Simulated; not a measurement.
# Mg3Sb2, a composed functional: a self-consistent calculation at fixed positions

Program: an electronic-structure code (development build), plane waves with its own PAW datasets. The cell is strained, with displaced atoms. It was generated, and needn't be a real material.

## Input

Lengths are in Å, energies in eV and positions fractional. Keys for the starting density, mixing and convergence are left out.

```yaml
crystal:
  lattice:
    - [4.719608, 0.023892, 0.019382]
    - [-2.339113, 3.896871, -0.027011]
    - [0.030642, -0.031619, 7.199454]
  atoms:
    - { symbol: Mg, position: [0.287953, 0.642299, 0.55597] }
    - { symbol: Mg, position: [0.668268, 0.299887, 0.373945] }
    - { symbol: Sb, position: [0.387204, 0.639851, 0.236749] }
    - { symbol: Sb, position: [0.617603, 0.296692, 0.808481] }
    - { symbol: Mg, position: [0.025391, 0.05939, 0.972777] }
kpoints:
  mp_grid: { grid: [5, 5, 3], shift: [0.0, 0.0, 0.0] }
magnetization:
  spin_polarized: false
scf:
  occupations: { method: tetrahedron }
  lower_state_search: "off"
hamiltonian:
  pseudopotentials: { kind: paw }
  xc:
    exchange: { pbe: { weight: 1.0, kappa: 0.481, mu: 0.2005 } }
    correlation: pbe
basis:
  ecutwfc: 420
```

## Result

- Free energy: -18673.4720 eV per cell, -3734.6944 eV per atom (its zero depends on the PAW datasets)
- Valence electrons: 60
- k-points at the start of the run: 38
- Spin: not polarised

Electrons near each atom are the smooth valence density's integral over a sphere (radii in Å: Mg 1.40, Sb 1.40). The spheres may overlap, only waves up to 11 Å⁻¹ are summed, and the values aren't ionic charges.

| Atom | Electrons |
|---|---|
| Mg 1 | 9.10 |
| Mg 2 | 8.98 |
| Sb 3 | 13.38 |
| Sb 4 | 13.18 |
| Mg 5 | 8.81 |

Long-wave Fourier components of the smooth valence density, as its integral over the cell times exp(-iG·r), in electrons:

| h k l | d, Å | Re | Im |
|---|---|---|---|
| 0 0 1 | 7.199 | -0.05 | -2.62 |
| 1 0 0 | 4.059 | -14.6 | -1.82 |
| 1 -1 0 | 4.022 | -7.41 | 3.25 |
| 0 1 0 | 3.909 | -10.1 | -6.21 |
| 0 0 2 | 3.599 | -4.87 | 10.6 |
| 1 0 1 | 3.540 | 2.76 | 6.98 |
| 1 0 -1 | 3.532 | 13.9 | -1.05 |
| 1 -1 1 | 3.529 | 25.9 | -3.12 |
| 1 -1 -1 | 3.494 | 1.28 | -2.01 |
| 0 1 -1 | 3.448 | 1.40 | -10.9 |
| 0 1 1 | 3.422 | 21.1 | -1.04 |
| 1 -1 2 | 2.698 | 19.8 | 0.97 |
| 1 0 2 | 2.697 | 1.37 | -8.00 |
| 1 0 -2 | 2.689 | 29.6 | -1.85 |

This state isn't known to be the ground state.
